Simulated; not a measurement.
# Pb3Tm, HSE06: a self-consistent calculation at fixed positions

Program: an electronic-structure code (development build), plane waves with its own PAW datasets. The cell is a known structure type with other elements put in, at an estimated volume. It was generated, and needn't be a real material.

## Input

Lengths are in Å, energies in eV and positions fractional. Keys for the starting density, mixing and convergence are left out.

```yaml
crystal:
  lattice:
    - [4.726383, 0.0, 0.0]
    - [0.0, 4.726383, 0.0]
    - [0.0, 0.0, 4.726383]
  atoms:
    - { symbol: Pb, position: [0.0, 0.5, 0.5] }
    - { symbol: Pb, position: [0.5, 0.0, 0.5] }
    - { symbol: Pb, position: [0.5, 0.5, 0.0] }
    - { symbol: Tm, position: [0.0, 0.0, 0.0] }
kpoints:
  mp_grid: { grid: [2, 2, 2], shift: [0, 0, 0] }
magnetization:
  spin_polarized: false
scf:
  occupations: { method: fermi_dirac }
hamiltonian:
  pseudopotentials: { kind: paw }
  xc: hse06
basis:
  ecutwfc: 420
```

## Result

The hybrid ran on the mesh above. Its free energy and density were then corrected to a 4×4×4 mesh, by adding the change that a PBE run showed between the two meshes.

- Free energy: -48639.9415 eV per cell, -12159.9854 eV per atom (its zero depends on the PAW datasets)
- Valence electrons: 65
- Spin: not polarised

Electrons near each atom are the smooth valence density's integral over a sphere (radii in Å: Pb 1.40, Tm 1.40). The spheres may overlap, only waves up to 11 Å⁻¹ are summed, and the values aren't ionic charges.

| Atom | Electrons |
|---|---|
| Pb 1 | 12.10 |
| Pb 2 | 12.12 |
| Pb 3 | 12.12 |
| Tm 4 | 20.80 |

Long-wave Fourier components of the smooth valence density, as its integral over the cell times exp(-iG·r), in electrons:

| h k l | d, Å | Re | Im |
|---|---|---|---|
| 0 0 1 | 4.726 | 8.60 | 0.00 |
| 0 1 0 | 4.726 | 8.60 | 0.00 |
| 1 0 0 | 4.726 | 8.57 | 0.00 |
| 0 1 1 | 3.342 | 8.26 | 0.00 |
| 0 1 -1 | 3.342 | 8.26 | 0.00 |
| 1 0 1 | 3.342 | 8.27 | 0.00 |
| 1 0 -1 | 3.342 | 8.27 | 0.00 |
| 1 1 0 | 3.342 | 8.27 | 0.00 |
| 1 -1 0 | 3.342 | 8.27 | 0.00 |
| 1 1 1 | 2.729 | 35.0 | 0.00 |
| 1 1 -1 | 2.729 | 35.0 | 0.00 |
| 1 -1 1 | 2.729 | 35.0 | 0.00 |
| 1 -1 -1 | 2.729 | 35.0 | 0.00 |
| 0 0 2 | 2.363 | 30.1 | 0.00 |

A later search on this cell and these settings reached a state 84 meV per atom lower, so the state above isn't the ground state.
